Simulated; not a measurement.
# Fe2O2ClBr, a composed functional: a self-consistent calculation at fixed positions

Program: an electronic-structure code (development build), plane waves with its own PAW datasets. The cell is a crystal's, with a point defect. It was generated, and needn't be a real material.

## Input

Lengths are in Å, energies in eV and positions fractional. Keys for the starting density, mixing and convergence are left out.

```yaml
crystal:
  lattice:
    - [3.783206, -0.018459, -0.0228]
    - [-0.016244, 3.2758, 0.001549]
    - [-0.046511, 0.003592, 7.68173]
  atoms:
    - { symbol: Fe, position: [0.985598, 0.516715, 0.085693] }
    - { symbol: Fe, position: [0.49172, 0.090318, 0.900715] }
    - { symbol: O, position: [0.006123, 0.965788, 0.919393] }
    - { symbol: O, position: [0.46262, 0.55016, 0.087662] }
    - { symbol: Cl, position: [0.033869, 0.980039, 0.320266] }
    - { symbol: Br, position: [0.536766, 0.48425, 0.680156] }
kpoints:
  mp_grid: { grid: [5, 6, 3], shift: [0.0, 0.5, 0.5] }
magnetization:
  spin_polarized: false
scf:
  occupations: { method: fermi_dirac }
  lower_state_search: "off"
hamiltonian:
  pseudopotentials: { kind: paw }
  xc: { exchange: { rpw86: 0.72, slater: 0.28 }, correlation: vwn5 }
basis:
  ecutwfc: 420
```

## Result

- Free energy: -14056.5302 eV per cell, -2342.7550 eV per atom (its zero depends on the PAW datasets)
- Energy extrapolated to zero smearing: -14056.4033 eV per cell
- Valence electrons: 58
- k-points at the start of the run: 45
- Spin: not polarised

Electrons near each atom are the smooth valence density's integral over a sphere (radii in Å: Fe 1.40, O 0.95, Cl 1.28, Br 1.40). The spheres may overlap, only waves up to 11 Å⁻¹ are summed, and the values aren't ionic charges.

| Atom | Electrons |
|---|---|
| Fe 1 | 16.22 |
| Fe 2 | 16.24 |
| O 3 | 5.67 |
| O 4 | 5.67 |
| Cl 5 | 6.17 |
| Br 6 | 6.21 |

Long-wave Fourier components of the smooth valence density, as its integral over the cell times exp(-iG·r), in electrons:

| h k l | d, Å | Re | Im |
|---|---|---|---|
| 0 0 1 | 7.681 | 29.6 | 0.63 |
| 0 0 2 | 3.841 | 9.32 | 1.18 |
| 1 0 0 | 3.783 | 0.60 | -0.92 |
| 1 0 -1 | 3.410 | 1.48 | 14.5 |
| 1 0 1 | 3.377 | -0.60 | -15.7 |
| 0 1 0 | 3.276 | -1.05 | -2.56 |
| 0 1 1 | 3.014 | 3.12 | 7.91 |
| 0 1 -1 | 3.012 | -7.15 | -11.9 |
| 1 0 -2 | 2.712 | 0.17 | 8.42 |
| 1 0 2 | 2.679 | 3.11 | -8.79 |
| 0 0 3 | 2.560 | 0.92 | -0.31 |
| 0 1 2 | 2.493 | 3.91 | 26.5 |
| 0 1 -2 | 2.491 | -8.24 | -27.1 |
| 1 -1 0 | 2.488 | -6.98 | -8.31 |

This state isn't known to be the ground state.
